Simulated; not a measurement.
# La2Au2Sn2, r2SCAN with spin-orbit coupling: a self-consistent calculation at fixed positions

Program: an electronic-structure code (development build), plane waves with its own PAW datasets. The cell is a known structure type with other elements put in, then strained and with its atoms displaced. It was generated, and needn't be a real material.

## Input

Lengths are in Å, energies in eV and positions fractional. Keys for the starting density, mixing and convergence are left out.

```yaml
crystal:
  lattice:
    - [4.605198, 0.044743, -0.081889]
    - [-2.26385, 3.889135, -0.031072]
    - [-0.149766, -0.152085, 8.467323]
  atoms:
    - { symbol: La, position: [0.974722, 0.977334, 0.987189] }
    - { symbol: La, position: [0.991202, 0.996849, 0.525831] }
    - { symbol: Au, position: [0.286163, 0.65173, 0.260454] }
    - { symbol: Au, position: [0.684751, 0.324221, 0.775217] }
    - { symbol: Sn, position: [0.291944, 0.615254, 0.776574] }
    - { symbol: Sn, position: [0.650017, 0.356296, 0.259198] }
kpoints:
  mp_grid: { grid: [5, 5, 2], shift: [0.5, 0.0, 0.0] }
magnetization:
  noncollinear: true
  spin_orbit: true
scf:
  occupations: { method: fermi_dirac }
hamiltonian:
  pseudopotentials: { kind: paw_fr }
  xc: r2scan
basis:
  ecutwfc: 500
```

## Result

- Free energy: -50839.9509 eV per cell, -8473.3252 eV per atom (its zero depends on the PAW datasets)
- Energy extrapolated to zero smearing: -50839.9136 eV per cell
- Valence electrons: 88
- k-points at the start of the run: 26
- Spin: spinor wavefunctions, with every site's spin moment under 0.01 μB

Electrons near each atom are the smooth valence density's integral over a sphere (radii in Å: La 1.40, Au 1.40, Sn 1.40). The spheres may overlap, only waves up to 11 Å⁻¹ are summed, and the values aren't ionic charges.

| Atom | Electrons |
|---|---|
| La 1 | 8.21 |
| La 2 | 8.13 |
| Au 3 | 18.03 |
| Au 4 | 18.14 |
| Sn 5 | 12.68 |
| Sn 6 | 12.51 |

Long-wave Fourier components of the smooth valence density, as the integral over the cell of the density times exp(-iG·r), in electrons:

| h k l | d, Å | Re | Im |
|---|---|---|---|
| 0 0 1 | 8.459 | 3.16 | 1.90 |
| 0 0 2 | 4.230 | -36.7 | 10.2 |
| 1 0 0 | 3.999 | -5.86 | -1.18 |
| 1 -1 0 | 3.934 | -14.2 | -0.63 |
| 0 1 0 | 3.909 | -16.9 | -1.37 |
| 1 0 -1 | 3.685 | 8.17 | -0.73 |
| 0 1 -1 | 3.598 | -10.4 | -2.42 |
| 1 -1 -1 | 3.583 | -4.01 | -0.53 |
| 1 -1 1 | 3.551 | 1.52 | -0.37 |
| 1 0 1 | 3.549 | -9.45 | 3.44 |
| 0 1 1 | 3.501 | 7.83 | 1.34 |
| 1 0 -2 | 2.979 | 21.3 | 6.45 |
| 0 1 -2 | 2.924 | 28.4 | 7.88 |
| 1 -1 -2 | 2.898 | 26.8 | 6.13 |

This state isn't known to be the ground state.
